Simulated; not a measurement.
# OsO6Ba2Ca, r2SCAN: a self-consistent calculation at fixed positions

Program: an electronic-structure code (development build), plane waves with its own PAW datasets. The cell is a known structure type with other elements put in, at an estimated volume. It was generated, and needn't be a real material.

## Input

Lengths are in Å, energies in eV and positions fractional. Keys for the starting density, mixing and convergence are left out.

```yaml
crystal:
  lattice:
    - [0.0, 4.18597019, 4.18597019]
    - [4.18597019, 0.0, 4.18597019]
    - [4.18597019, 4.18597019, 0.0]
  atoms:
    - { symbol: Os, position: [0.5, 0.5, 0.5] }
    - { symbol: O, position: [0.7326, 0.2674, 0.2674] }
    - { symbol: O, position: [0.2674, 0.7326, 0.2674] }
    - { symbol: O, position: [0.2674, 0.7326, 0.7326] }
    - { symbol: O, position: [0.7326, 0.2674, 0.7326] }
    - { symbol: O, position: [0.2674, 0.2674, 0.7326] }
    - { symbol: O, position: [0.7326, 0.7326, 0.2674] }
    - { symbol: Ba, position: [0.25, 0.25, 0.25] }
    - { symbol: Ba, position: [0.75, 0.75, 0.75] }
    - { symbol: Ca, position: [0.0, 0.0, 0.0] }
kpoints:
  mp_grid: { grid: [4, 4, 4], shift: [0.0, 0.0, 0.0] }
magnetization:
  spin_polarized: false
scf:
  occupations: { method: fermi_dirac }
  lower_state_search: "off"
hamiltonian:
  pseudopotentials: { kind: paw }
  xc: r2scan
basis:
  ecutwfc: 500
```

## Result

- Free energy: -28569.1647 eV per cell, -2856.9165 eV per atom (its zero depends on the PAW datasets)
- Energy extrapolated to zero smearing: -28569.0535 eV per cell
- Valence electrons: 82
- k-points at the start of the run: 8
- Spin: not polarised

Electrons near each atom are the smooth valence density's integral over a sphere (radii in Å: Os 1.40, O 0.95, Ba 1.40, Ca 1.40). The spheres may overlap, only waves up to 11 Å⁻¹ are summed, and the values aren't ionic charges.

| Atom | Electrons |
|---|---|
| Os 1 | 15.58 |
| O 2 | 5.71 |
| O 3 | 5.71 |
| O 4 | 5.71 |
| O 5 | 5.71 |
| O 6 | 5.71 |
| O 7 | 5.71 |
| Ba 8 | 7.35 |
| Ba 9 | 7.35 |
| Ca 10 | 8.87 |

Long-wave Fourier components of the smooth valence density, as its integral over the cell times exp(-iG·r), in electrons:

| h k l | d, Å | Re | Im |
|---|---|---|---|
| 0 0 1 | 4.833 | -8.21 | 0.00 |
| 0 1 0 | 4.833 | -8.21 | 0.00 |
| 1 0 0 | 4.833 | -8.21 | 0.00 |
| 1 1 1 | 4.833 | -8.21 | 0.00 |
| 0 1 1 | 4.186 | 18.4 | 0.00 |
| 1 0 1 | 4.186 | 18.4 | 0.00 |
| 1 1 0 | 4.186 | 18.4 | 0.00 |
| 0 1 -1 | 2.960 | 12.4 | 0.00 |
| 1 0 -1 | 2.960 | 12.4 | 0.00 |
| 1 1 2 | 2.960 | 12.4 | 0.00 |
| 1 2 1 | 2.960 | 12.4 | 0.00 |
| 1 -1 0 | 2.960 | 12.4 | 0.00 |
| 2 1 1 | 2.960 | 12.4 | 0.00 |
| 0 1 2 | 2.524 | -1.60 | 0.00 |

This state isn't known to be the ground state.
